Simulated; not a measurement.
# CrO3Ba, a composed functional: a self-consistent calculation at fixed positions

Program: an electronic-structure code (development build), plane waves with its own PAW datasets. The cell is a known structure type with other elements put in, at an estimated volume. It was generated, and needn't be a real material.

## Input

Lengths are in Å, energies in eV and positions fractional. Keys for the starting density, mixing and convergence are left out.

```yaml
crystal:
  lattice:
    - [4.027215, 0.0, 0.0]
    - [0.0, 4.027215, 0.0]
    - [0.0, 0.0, 4.027215]
  atoms:
    - { symbol: Cr, position: [0.5, 0.5, 0.5], spin: 3.0 }
    - { symbol: O, position: [0.5, 0.5, 0.0], spin: 0.0 }
    - { symbol: O, position: [0.0, 0.5, 0.5], spin: 0.0 }
    - { symbol: O, position: [0.5, 0.0, 0.5], spin: 0.0 }
    - { symbol: Ba, position: [0.0, 0.0, 0.0], spin: 0.0 }
kpoints:
  mp_grid: { grid: [3, 3, 3], shift: [0, 0, 0] }
magnetization:
  spin_polarized: true
scf:
  occupations: { method: gaussian, width: 0.1111 }
hamiltonian:
  pseudopotentials: { kind: paw }
  xc:
    exchange: pbe
    correlation: pbe
    exx: { coeff: 0.221, omega: 0.208 }
basis:
  ecutwfc: 420
```

## Result

The hybrid ran on the mesh above. Its free energy and density were then corrected to a 5×5×5 mesh, by adding the change that a PBE run showed between the two meshes.

- Free energy: -11035.9457 eV per cell, -2207.1891 eV per atom (its zero depends on the PAW datasets)
- Valence electrons: 42
- Spin: collinear
- Total spin moment of the cell: about 2.0 μB

Electrons near each atom are the smooth valence density's integral over a sphere (radii in Å: Cr 1.40, O 0.95, Ba 1.40). The spheres may overlap, only waves up to 11 Å⁻¹ are summed, and the values aren't ionic charges. The spin moments are the program's own, from other spheres that don't overlap.

| Atom | Electrons | Spin moment, μB |
|---|---|---|
| Cr 1 | 13.69 | 1.90 |
| O 2 | 5.67 | -0.06 |
| O 3 | 5.67 | -0.06 |
| O 4 | 5.67 | -0.06 |
| Ba 5 | 7.41 | 0.00 |

Long-wave Fourier components of the smooth valence density, as the integral over the cell of the density times exp(-iG·r), in electrons:

| h k l | d, Å | Re | Im |
|---|---|---|---|
| 0 0 1 | 4.027 | -10.5 | 0.00 |
| 0 1 0 | 4.027 | -10.5 | 0.00 |
| 1 0 0 | 4.027 | -10.5 | 0.00 |
| 0 1 1 | 2.848 | 7.50 | 0.00 |
| 0 1 -1 | 2.848 | 7.57 | 0.00 |
| 1 0 1 | 2.848 | 7.50 | 0.00 |
| 1 0 -1 | 2.848 | 7.57 | 0.00 |
| 1 1 0 | 2.848 | 7.57 | 0.00 |
| 1 -1 0 | 2.848 | 7.50 | 0.00 |
| 1 1 1 | 2.325 | 5.19 | 0.00 |
| 1 1 -1 | 2.325 | 5.22 | 0.00 |
| 1 -1 1 | 2.325 | 5.19 | 0.00 |
| 1 -1 -1 | 2.325 | 5.19 | 0.00 |
| 0 0 2 | 2.014 | 16.6 | 0.00 |

This state isn't known to be the ground state. The atoms' spin moments are those before the correction to the finer mesh. A hybrid can settle in a wrong state on a partly filled d or f shell, so these values are doubtful.
